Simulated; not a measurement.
# O4Na2Mn2, r2SCAN: a self-consistent calculation at fixed positions

Program: an electronic-structure code (development build), plane waves with its own PAW datasets. The cell matches entry 1527919 of the Crystallography Open Database, at 0.963 times its volume per atom.

## Input

Lengths are in Å, energies in eV and positions fractional. Keys for the starting density, mixing and convergence are left out.

```yaml
crystal:
  lattice:
    - [4.71112802, 0.0, 0.0]
    - [0.0, 2.81680024, 0.0]
    - [0.0, 0.0, 6.23212114]
  atoms:
    - { symbol: O, position: [0.25, 0.75, 0.875] }
    - { symbol: O, position: [0.75, 0.25, 0.125] }
    - { symbol: Na, position: [0.25, 0.25, 0.125] }
    - { symbol: Na, position: [0.75, 0.75, 0.875] }
    - { symbol: Mn, position: [0.25, 0.25, 0.625] }
    - { symbol: Mn, position: [0.75, 0.75, 0.375] }
    - { symbol: O, position: [0.25, 0.75, 0.375] }
    - { symbol: O, position: [0.75, 0.25, 0.625] }
kpoints:
  mp_grid: { grid: [4, 6, 3], shift: [0.0, 0.0, 0.0] }
magnetization:
  spin_polarized: true
scf:
  occupations: { method: fermi_dirac }
hamiltonian:
  pseudopotentials: { kind: paw }
  xc: r2scan
basis:
  ecutwfc: 500
```

## Result

- Free energy: -13062.8230 eV per cell, -1632.8529 eV per atom (its zero depends on the PAW datasets)
- Energy extrapolated to zero smearing: -13062.8094 eV per cell
- Valence electrons: 72
- k-points at the start of the run: 38 (the crystal's symmetry wasn't imposed)
- Spin: collinear
- Total spin moment of the cell: about 0.0 μB

Electrons near each atom are the smooth valence density's integral over a sphere (radii in Å: O 0.95, Na 1.40, Mn 1.40). The spheres may overlap, only waves up to 11 Å⁻¹ are summed, and the values aren't ionic charges. The spin moments are the program's own, from other spheres that don't overlap.

| Atom | Electrons | Spin moment, μB |
|---|---|---|
| O 1 | 5.65 | -0.07 |
| O 2 | 5.65 | 0.07 |
| Na 3 | 9.01 | 0.00 |
| Na 4 | 9.01 | 0.00 |
| Mn 5 | 14.28 | 3.55 |
| Mn 6 | 14.28 | -3.55 |
| O 7 | 5.68 | -0.10 |
| O 8 | 5.68 | 0.10 |

Long-wave Fourier components of the smooth valence density, as its integral over the cell times exp(-iG·r), in electrons:

| h k l | d, Å | Re | Im |
|---|---|---|---|
| 0 0 1 | 6.232 | -7.25 | 0.00 |
| 1 0 1 | 3.758 | 5.92 | 0.00 |
| 1 0 -1 | 3.758 | -5.92 | 0.00 |
| 1 0 2 | 2.599 | -15.0 | 0.00 |
| 1 0 -2 | 2.599 | 15.0 | 0.00 |
| 0 1 1 | 2.567 | 4.23 | 0.00 |
| 0 1 -1 | 2.567 | -4.23 | 0.00 |
| 1 1 0 | 2.418 | -14.7 | 0.00 |
| 1 -1 0 | 2.418 | 14.7 | 0.00 |
| 2 0 0 | 2.356 | -44.0 | 0.00 |
| 1 1 1 | 2.254 | 3.66 | 0.00 |
| 1 1 -1 | 2.254 | 3.66 | 0.00 |
| 1 -1 1 | 2.254 | -3.66 | 0.00 |
| 1 -1 -1 | 2.254 | -3.66 | 0.00 |

This state isn't known to be the ground state.
